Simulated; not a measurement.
# Si4Nb4Ir4, PBE: a self-consistent calculation at fixed positions

Program: an electronic-structure code (development build), plane waves with its own PAW datasets. The cell is strained, with displaced atoms. It was generated, and needn't be a real material.

## Input

Lengths are in Å, energies in eV and positions fractional. Keys for the starting density, mixing and convergence are left out.

```yaml
crystal:
  lattice:
    - [6.464723, 0.033526, 0.0009]
    - [0.01984, 3.867553, -0.001458]
    - [0.001022, -0.002797, 7.27032]
  atoms:
    - { symbol: Si, position: [0.743481, 0.310504, 0.385251] }
    - { symbol: Si, position: [0.790775, 0.757976, 0.908131] }
    - { symbol: Si, position: [0.24062, 0.220112, 0.125115] }
    - { symbol: Si, position: [0.273888, 0.769057, 0.631651] }
    - { symbol: Nb, position: [0.012197, 0.26441, 0.667851] }
    - { symbol: Nb, position: [0.529905, 0.758997, 0.157873] }
    - { symbol: Nb, position: [0.474459, 0.205299, 0.841887] }
    - { symbol: Nb, position: [0.036389, 0.782592, 0.357521] }
    - { symbol: Ir, position: [0.346641, 0.301956, 0.443953] }
    - { symbol: Ir, position: [0.143079, 0.735967, 0.922895] }
    - { symbol: Ir, position: [0.861287, 0.233346, 0.068373] }
    - { symbol: Ir, position: [0.632079, 0.727683, 0.57054] }
kpoints:
  mp_grid: { grid: [3, 5, 3], shift: [0.5, 0.0, 0.5] }
magnetization:
  spin_polarized: false
scf:
  occupations: { method: fermi_dirac }
hamiltonian:
  pseudopotentials: { kind: paw }
  xc: pbe
basis:
  ecutwfc: 420
```

## Result

- Free energy: -68501.2113 eV per cell, -5708.4343 eV per atom (its zero depends on the PAW datasets)
- Energy extrapolated to zero smearing: -68501.1211 eV per cell
- Valence electrons: 136
- k-points at the start of the run: 23
- Spin: not polarised

Electrons near each atom are the smooth valence density's integral over a sphere (radii in Å: Si 1.40, Nb 1.40, Ir 1.40). The spheres may overlap, only waves up to 11 Å⁻¹ are summed, and the values aren't ionic charges.

| Atom | Electrons |
|---|---|
| Si 1 | 4.08 |
| Si 2 | 4.41 |
| Si 3 | 4.03 |
| Si 4 | 4.62 |
| Nb 5 | 11.43 |
| Nb 6 | 11.37 |
| Nb 7 | 11.37 |
| Nb 8 | 11.38 |
| Ir 9 | 16.35 |
| Ir 10 | 16.44 |
| Ir 11 | 16.39 |
| Ir 12 | 16.27 |

Long-wave Fourier components of the smooth valence density, as the integral over the cell of the density times exp(-iG·r), in electrons:

| h k l | d, Å | Re | Im |
|---|---|---|---|
| 0 0 1 | 7.270 | -0.68 | 2.83 |
| 1 0 0 | 6.465 | 0.69 | -4.65 |
| 1 0 1 | 4.832 | 13.9 | 3.58 |
| 1 0 -1 | 4.830 | 7.26 | 3.40 |
| 0 1 0 | 3.867 | -1.57 | 0.94 |
| 0 0 2 | 3.635 | 19.0 | 0.05 |
| 0 1 -1 | 3.416 | 3.28 | -0.41 |
| 0 1 1 | 3.413 | 9.49 | -1.28 |
| 1 1 0 | 3.334 | 0.36 | -0.15 |
| 1 -1 0 | 3.304 | 2.69 | 3.96 |
| 2 0 0 | 3.232 | 13.5 | -4.51 |
| 1 0 2 | 3.169 | 22.7 | 3.25 |
| 1 0 -2 | 3.168 | -23.2 | -2.60 |
| 1 1 -1 | 3.031 | 18.3 | 5.03 |

This state isn't known to be the ground state.
